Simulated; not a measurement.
# Ce3As4Cd4F4, r2SCAN: a self-consistent calculation at fixed positions

Program: an electronic-structure code (development build), plane waves with its own PAW datasets. The cell is a crystal's, with a point defect. It was generated, and needn't be a real material.

## Input

Lengths are in Å, energies in eV and positions fractional. Keys for the starting density, mixing and convergence are left out.

```yaml
crystal:
  lattice:
    - [8.380382, 0.010528, -0.045244]
    - [0.005264, 4.226408, -0.014619]
    - [-0.04951, -0.031994, 9.275499]
  atoms:
    - { symbol: Ce, position: [0.130937, 0.23232, 0.140416], spin: 1.0 }
    - { symbol: Ce, position: [0.620065, 0.263311, 0.127842], spin: 1.0 }
    - { symbol: Ce, position: [0.381229, 0.755437, 0.881297], spin: 1.0 }
    - { symbol: As, position: [0.121471, 0.248237, 0.694117] }
    - { symbol: As, position: [0.623179, 0.253804, 0.693116] }
    - { symbol: As, position: [0.372078, 0.750222, 0.302713] }
    - { symbol: As, position: [0.862627, 0.737022, 0.303785] }
    - { symbol: Cd, position: [0.370706, 0.229831, 0.497768] }
    - { symbol: Cd, position: [0.872408, 0.252949, 0.49521] }
    - { symbol: Cd, position: [0.117098, 0.741492, 0.49878] }
    - { symbol: Cd, position: [0.623343, 0.741845, 0.497365] }
    - { symbol: F, position: [0.367051, 0.251091, 0.996478] }
    - { symbol: F, position: [0.87201, 0.247829, 0.000919] }
    - { symbol: F, position: [0.109953, 0.765204, 0.991239] }
    - { symbol: F, position: [0.613641, 0.727776, 0.998839] }
kpoints:
  mp_grid: { grid: [2, 4, 2], shift: [0.5, 0.0, 0.5] }
magnetization:
  spin_polarized: true
scf:
  occupations: { method: fermi_dirac, width: 0.0364 }
hamiltonian:
  pseudopotentials: { kind: paw }
  xc: r2scan
basis:
  ecutwfc: 500
```

## Result

- Free energy: -75554.1129 eV per cell, -5036.9409 eV per atom (its zero depends on the PAW datasets)
- Energy extrapolated to zero smearing: -75554.0991 eV per cell
- Valence electrons: 204
- k-points at the start of the run: 8
- Spin: collinear

Electrons near each atom are the smooth valence density's integral over a sphere (radii in Å: Ce 1.40, As 1.40, Cd 1.40, F 0.96). The spheres may overlap, only waves up to 11 Å⁻¹ are summed, and the values aren't ionic charges. The spin moments are the program's own, from other spheres that don't overlap.

| Atom | Electrons | Spin moment, μB |
|---|---|---|
| Ce 1 | 9.25 | 1.18 |
| Ce 2 | 9.29 | 1.17 |
| Ce 3 | 9.33 | 1.14 |
| As 4 | 13.99 | -0.01 |
| As 5 | 14.01 | -0.01 |
| As 6 | 14.17 | -0.01 |
| As 7 | 14.14 | -0.01 |
| Cd 8 | 18.81 | 0.00 |
| Cd 9 | 18.79 | 0.00 |
| Cd 10 | 18.78 | 0.00 |
| Cd 11 | 18.80 | 0.00 |
| F 12 | 6.81 | 0.00 |
| F 13 | 6.69 | -0.01 |
| F 14 | 6.71 | -0.01 |
| F 15 | 6.78 | -0.01 |

Long-wave Fourier components of the smooth valence density, as its integral over the cell times exp(-iG·r), in electrons:

| h k l | d, Å | Re | Im |
|---|---|---|---|
| 0 0 1 | 9.275 | -46.2 | -9.43 |
| 1 0 0 | 8.380 | -7.51 | -6.32 |
| 1 0 -1 | 6.251 | -10.2 | -1.27 |
| 1 0 1 | 6.185 | -1.09 | -8.78 |
| 0 0 2 | 4.638 | 51.7 | -5.03 |
| 0 1 0 | 4.226 | -0.86 | -6.89 |
| 2 0 0 | 4.190 | 0.72 | -6.68 |
| 1 0 -2 | 4.076 | -3.90 | 4.84 |
| 1 0 2 | 4.039 | 4.19 | -3.66 |
| 0 1 -1 | 3.856 | -29.0 | -4.18 |
| 0 1 1 | 3.836 | 29.6 | -2.64 |
| 2 0 -1 | 3.834 | -28.8 | -6.39 |
| 2 0 1 | 3.803 | 31.8 | 0.34 |
| 1 1 0 | 3.777 | 2.96 | -9.18 |

This state isn't known to be the ground state. An open f shell has many self-consistent states, and a run often ends in a higher one.
